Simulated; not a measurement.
# Mo3AuNb3Ge2, a composed functional: a self-consistent calculation at fixed positions

Program: an electronic-structure code (development build), plane waves with its own PAW datasets. The cell is a known structure type with other elements put in, at an estimated volume. It was generated, and needn't be a real material.

## Input

Lengths are in Å, energies in eV and positions fractional. Keys for the starting density, mixing and convergence are left out.

```yaml
crystal:
  lattice:
    - [6.59112, 0.0, 0.0]
    - [-3.29556, 5.708082, 0.0]
    - [0.0, 0.0, 3.983342]
  atoms:
    - { symbol: Mo, position: [0.4197, 0.0, 0.5] }
    - { symbol: Mo, position: [0.5803, 0.5803, 0.5] }
    - { symbol: Mo, position: [0.0, 0.4197, 0.5] }
    - { symbol: Au, position: [0.0, 0.0, 0.5] }
    - { symbol: Nb, position: [0.7512, 0.0, 0.0] }
    - { symbol: Nb, position: [0.2488, 0.2488, 0.0] }
    - { symbol: Nb, position: [0.0, 0.7512, 0.0] }
    - { symbol: Ge, position: [0.3333, 0.6667, 0.0] }
    - { symbol: Ge, position: [0.6667, 0.3333, 0.0] }
kpoints:
  mp_grid: { grid: [3, 3, 5], shift: [0.0, 0.0, 0.5] }
magnetization:
  spin_polarized: false
scf:
  occupations: { method: fermi_dirac, width: 0.0668 }
  lower_state_search: "off"
hamiltonian:
  pseudopotentials: { kind: paw }
  xc: { exchange: r2scan, correlation: pbesol }
basis:
  ecutwfc: 500
```

## Result

- Free energy: -50426.9510 eV per cell, -5602.9946 eV per atom (its zero depends on the PAW datasets)
- Energy extrapolated to zero smearing: -50426.8746 eV per cell
- Valence electrons: 128
- k-points at the start of the run: 12
- Spin: not polarised

Electrons near each atom are the smooth valence density's integral over a sphere (radii in Å: Mo 1.40, Au 1.40, Nb 1.40, Ge 1.40). The spheres may overlap, only waves up to 11 Å⁻¹ are summed, and the values aren't ionic charges.

| Atom | Electrons |
|---|---|
| Mo 1 | 12.45 |
| Mo 2 | 12.45 |
| Mo 3 | 12.45 |
| Au 4 | 18.60 |
| Nb 5 | 11.67 |
| Nb 6 | 11.67 |
| Nb 7 | 11.67 |
| Ge 8 | 13.54 |
| Ge 9 | 13.54 |

Long-wave Fourier components of the smooth valence density, as its integral over the cell times exp(-iG·r), in electrons:

| h k l | d, Å | Re | Im |
|---|---|---|---|
| 0 1 0 | 5.708 | 6.10 | 0.00 |
| 1 0 0 | 5.708 | 6.10 | 0.00 |
| 1 -1 0 | 5.708 | 6.09 | 0.00 |
| 0 0 1 | 3.983 | 5.09 | 0.00 |
| 1 1 0 | 3.296 | 15.4 | -0.39 |
| 2 -1 0 | 3.296 | 15.4 | 0.39 |
| 1 -2 0 | 3.296 | 15.4 | -0.39 |
| 0 1 1 | 3.267 | -8.85 | 0.00 |
| 0 1 -1 | 3.267 | -8.85 | 0.00 |
| 1 0 1 | 3.267 | -8.85 | 0.00 |
| 1 0 -1 | 3.267 | -8.85 | 0.00 |
| 1 -1 1 | 3.267 | -8.86 | 0.00 |
| 1 -1 -1 | 3.267 | -8.86 | 0.00 |
| 0 2 0 | 2.854 | 10.3 | 0.00 |

This state isn't known to be the ground state.
